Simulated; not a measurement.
# Pr2O12C6H6, r2SCAN: a self-consistent calculation at fixed positions

Program: an electronic-structure code (development build), plane waves with its own PAW datasets. The cell is a slab in vacuum. It was generated, and needn't be a real material.

## Input

Lengths are in Å, energies in eV and positions fractional. Keys for the starting density, mixing and convergence are left out.

```yaml
crystal:
  lattice:
    - [6.398009, 0.0, 0.0]
    - [-3.1332, -5.864843, 0.0]
    - [0.0, 0.0, 23.59071993]
  atoms:
    - { symbol: Pr, position: [0.049212, 0.059745, 0.37644161], spin: 2.0 }
    - { symbol: Pr, position: [0.280292, 0.286395, 0.53626603], spin: 2.0 }
    - { symbol: O, position: [0.432492, 0.024129, 0.36031117], spin: 0.0 }
    - { symbol: O, position: [0.661249, 0.242721, 0.52424145], spin: 0.0 }
    - { symbol: O, position: [0.697789, 0.690339, 0.42965182], spin: 0.0 }
    - { symbol: O, position: [0.938205, 0.968147, 0.5827399], spin: 0.0 }
    - { symbol: O, position: [0.038452, 0.4499, 0.36372287], spin: 0.0 }
    - { symbol: O, position: [0.242349, 0.654662, 0.52313702], spin: 0.0 }
    - { symbol: O, position: [0.884613, 0.18117, 0.47765857], spin: 0.0 }
    - { symbol: O, position: [0.134133, 0.41751, 0.63116223], spin: 0.0 }
    - { symbol: O, position: [0.38076, 0.368353, 0.43268276], spin: 0.0 }
    - { symbol: O, position: [0.596141, 0.59251, 0.58793731], spin: 0.0 }
    - { symbol: O, position: [0.195172, 0.940431, 0.46521462], spin: 0.0 }
    - { symbol: O, position: [0.378577, 0.152914, 0.63341803], spin: 0.0 }
    - { symbol: C, position: [0.726987, 0.206231, 0.4770757], spin: 0.0 }
    - { symbol: C, position: [0.940699, 0.417101, 0.63968883], spin: 0.0 }
    - { symbol: C, position: [0.552485, 0.567864, 0.40612345], spin: 0.0 }
    - { symbol: C, position: [0.756387, 0.77667, 0.56429009], spin: 0.0 }
    - { symbol: C, position: [0.203413, 0.734867, 0.47391305], spin: 0.0 }
    - { symbol: C, position: [0.402844, 0.972049, 0.63313567], spin: 0.0 }
    - { symbol: H, position: [0.59547, 0.143738, 0.43959018], spin: 0.0 }
    - { symbol: H, position: [0.80737, 0.365564, 0.60470284], spin: 0.0 }
    - { symbol: H, position: [0.528482, 0.540302, 0.36166087], spin: 0.0 }
    - { symbol: H, position: [0.745236, 0.76231, 0.5147762], spin: 0.0 }
    - { symbol: H, position: [0.142034, 0.659214, 0.43475688], spin: 0.0 }
    - { symbol: H, position: [0.361488, 0.86977, 0.60478157], spin: 0.0 }
kpoints:
  mp_grid: { grid: [3, 3, 1], shift: [0.5, 0.0, 0.0] }
magnetization:
  spin_polarized: true
scf:
  occupations: { method: fermi_dirac, width: 0.1115 }
hamiltonian:
  pseudopotentials: { kind: paw }
  xc: r2scan
efield:
  axis: 3
  dipole_correction: true
  amplitude: -0.132
basis:
  ecutwfc: 500
```

## Result

- Free energy: -22313.5171 eV per cell, -858.2122 eV per atom (its zero depends on the PAW datasets)
- Energy extrapolated to zero smearing: -22313.4777 eV per cell
- Valence electrons: 128
- k-points at the start of the run: 5
- Spin: collinear
- Total spin moment of the cell: about 4.0 μB

Electrons near each atom are the smooth valence density's integral over a sphere (radii in Å: Pr 1.40, O 0.95, C 1.06, H 0.66). The spheres may overlap, only waves up to 11 Å⁻¹ are summed, and the values aren't ionic charges. The spin moments are the program's own, from other spheres that don't overlap.

| Atom | Electrons | Spin moment, μB |
|---|---|---|
| Pr 1 | 10.21 | 2.14 |
| Pr 2 | 10.19 | 1.93 |
| O 3 | 5.31 | -0.93 |
| O 4 | 6.00 | 0.00 |
| O 5 | 6.32 | 0.00 |
| O 6 | 5.86 | -0.01 |
| O 7 | 5.31 | -0.93 |
| O 8 | 5.80 | 0.00 |
| O 9 | 6.29 | -0.01 |
| O 10 | 5.85 | 0.13 |
| O 11 | 5.83 | -0.03 |
| O 12 | 5.91 | -0.01 |
| O 13 | 5.78 | -0.02 |
| O 14 | 5.80 | 0.13 |
| C 15 | 6.37 | -0.01 |
| C 16 | 4.44 | 0.14 |
| C 17 | 6.12 | 0.00 |
| C 18 | 5.05 | 0.00 |
| C 19 | 4.74 | 0.00 |
| C 20 | 4.53 | 0.10 |
| H 21 | 0.81 | 0.00 |
| H 22 | 0.80 | 0.07 |
| H 23 | 0.92 | 0.00 |
| H 24 | 0.81 | 0.00 |
| H 25 | 0.94 | 0.00 |
| H 26 | 1.13 | 0.03 |

Long-wave Fourier components of the smooth valence density, as its integral over the cell times exp(-iG·r), in electrons:

| h k l | d, Å | Re | Im |
|---|---|---|---|
| 0 0 1 | 23.591 | -107 | -1.60 |
| 0 0 2 | 11.795 | 56.6 | 1.80 |
| 0 0 3 | 7.864 | -5.81 | -0.45 |
| 0 0 4 | 5.898 | -20.7 | -1.21 |
| 0 1 0 | 5.865 | 2.77 | -17.3 |
| 0 1 1 | 5.692 | 0.01 | 8.80 |
| 0 1 -1 | 5.692 | -3.50 | 18.1 |
| 1 0 0 | 5.643 | 1.89 | -15.1 |
| 1 -1 0 | 5.590 | 12.2 | 0.06 |
| 1 0 1 | 5.488 | -0.59 | 7.63 |
| 1 0 -1 | 5.488 | -0.64 | 14.4 |
| 1 -1 1 | 5.440 | -12.0 | -2.66 |
| 1 -1 -1 | 5.440 | -11.6 | 2.04 |
| 0 1 2 | 5.252 | -2.78 | 1.05 |

This state isn't known to be the ground state. An open f shell has many self-consistent states, and a run often ends in a higher one.
